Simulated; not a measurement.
# Ca3O6H6, r2SCAN: a self-consistent calculation at fixed positions

Program: an electronic-structure code (development build), plane waves with its own PAW datasets. The cell is a slab in vacuum. It was generated, and needn't be a real material.

## Input

Lengths are in Å, energies in eV and positions fractional. Keys for the starting density, mixing and convergence are left out.

```yaml
crystal:
  lattice:
    - [4.948509, 0.0, 0.0]
    - [0.181664, -6.320947, 0.0]
    - [0.0, 0.0, 13.354538]
  atoms:
    - { symbol: Ca, position: [0.000596, 0.756702, 0.067751] }
    - { symbol: Ca, position: [0.987632, 0.262211, 0.203898] }
    - { symbol: Ca, position: [0.974811, 0.773016, 0.338605] }
    - { symbol: O, position: [0.233754, 0.416221, 0.067474] }
    - { symbol: O, position: [0.220615, 0.932264, 0.203493] }
    - { symbol: O, position: [0.20728, 0.443063, 0.340342] }
    - { symbol: O, position: [0.764593, 0.086705, 0.06799] }
    - { symbol: O, position: [0.753457, 0.599865, 0.202767] }
    - { symbol: O, position: [0.745622, 0.106637, 0.339623] }
    - { symbol: H, position: [0.416727, 0.423273, 0.068576] }
    - { symbol: H, position: [0.404631, 0.930804, 0.203807] }
    - { symbol: H, position: [0.397782, 0.445389, 0.340345] }
    - { symbol: H, position: [0.578789, 0.090906, 0.067657] }
    - { symbol: H, position: [0.571778, 0.599261, 0.203245] }
    - { symbol: H, position: [0.561025, 0.111173, 0.340161] }
kpoints:
  mp_grid: { grid: [4, 3, 1], shift: [0.5, 0.0, 0.0] }
magnetization:
  spin_polarized: false
scf:
  occupations: { method: fermi_dirac }
  lower_state_search: "off"
hamiltonian:
  pseudopotentials: { kind: paw }
  xc: r2scan
basis:
  ecutwfc: 500
```

## Result

- Free energy: -8982.3754 eV per cell, -598.8250 eV per atom (its zero depends on the PAW datasets)
- Energy extrapolated to zero smearing: -8982.3754 eV per cell
- Valence electrons: 72
- k-points at the start of the run: 6
- Spin: not polarised

Electrons near each atom are the smooth valence density's integral over a sphere (radii in Å: Ca 1.40, O 0.95, H 0.66). The spheres may overlap, only waves up to 11 Å⁻¹ are summed, and the values aren't ionic charges.

| Atom | Electrons |
|---|---|
| Ca 1 | 8.39 |
| Ca 2 | 8.49 |
| Ca 3 | 8.41 |
| O 4 | 5.88 |
| O 5 | 5.92 |
| O 6 | 5.85 |
| O 7 | 5.87 |
| O 8 | 5.93 |
| O 9 | 5.88 |
| H 10 | 1.23 |
| H 11 | 1.22 |
| H 12 | 1.13 |
| H 13 | 1.20 |
| H 14 | 1.25 |
| H 15 | 1.21 |

Long-wave Fourier components of the smooth valence density, as its integral over the cell times exp(-iG·r), in electrons:

| h k l | d, Å | Re | Im |
|---|---|---|---|
| 0 0 1 | 13.354 | 15.6 | -52.0 |
| 0 0 2 | 6.677 | -13.3 | -8.86 |
| 0 1 0 | 6.321 | 0.39 | 0.96 |
| 0 1 1 | 5.713 | 0.65 | -0.26 |
| 0 1 -1 | 5.713 | -0.24 | 0.29 |
| 1 0 0 | 4.947 | 22.6 | 1.79 |
| 1 0 1 | 4.638 | 6.38 | -16.9 |
| 1 0 -1 | 4.638 | 3.20 | 15.9 |
| 0 1 2 | 4.590 | -0.65 | 0.39 |
| 0 1 -2 | 4.590 | 0.51 | 0.72 |
| 0 0 3 | 4.452 | 10.0 | -8.49 |
| 1 0 2 | 3.975 | -5.03 | -3.67 |
| 1 0 -2 | 3.975 | -3.71 | 1.62 |
| 1 1 0 | 3.951 | 0.22 | 16.7 |

This state isn't known to be the ground state.
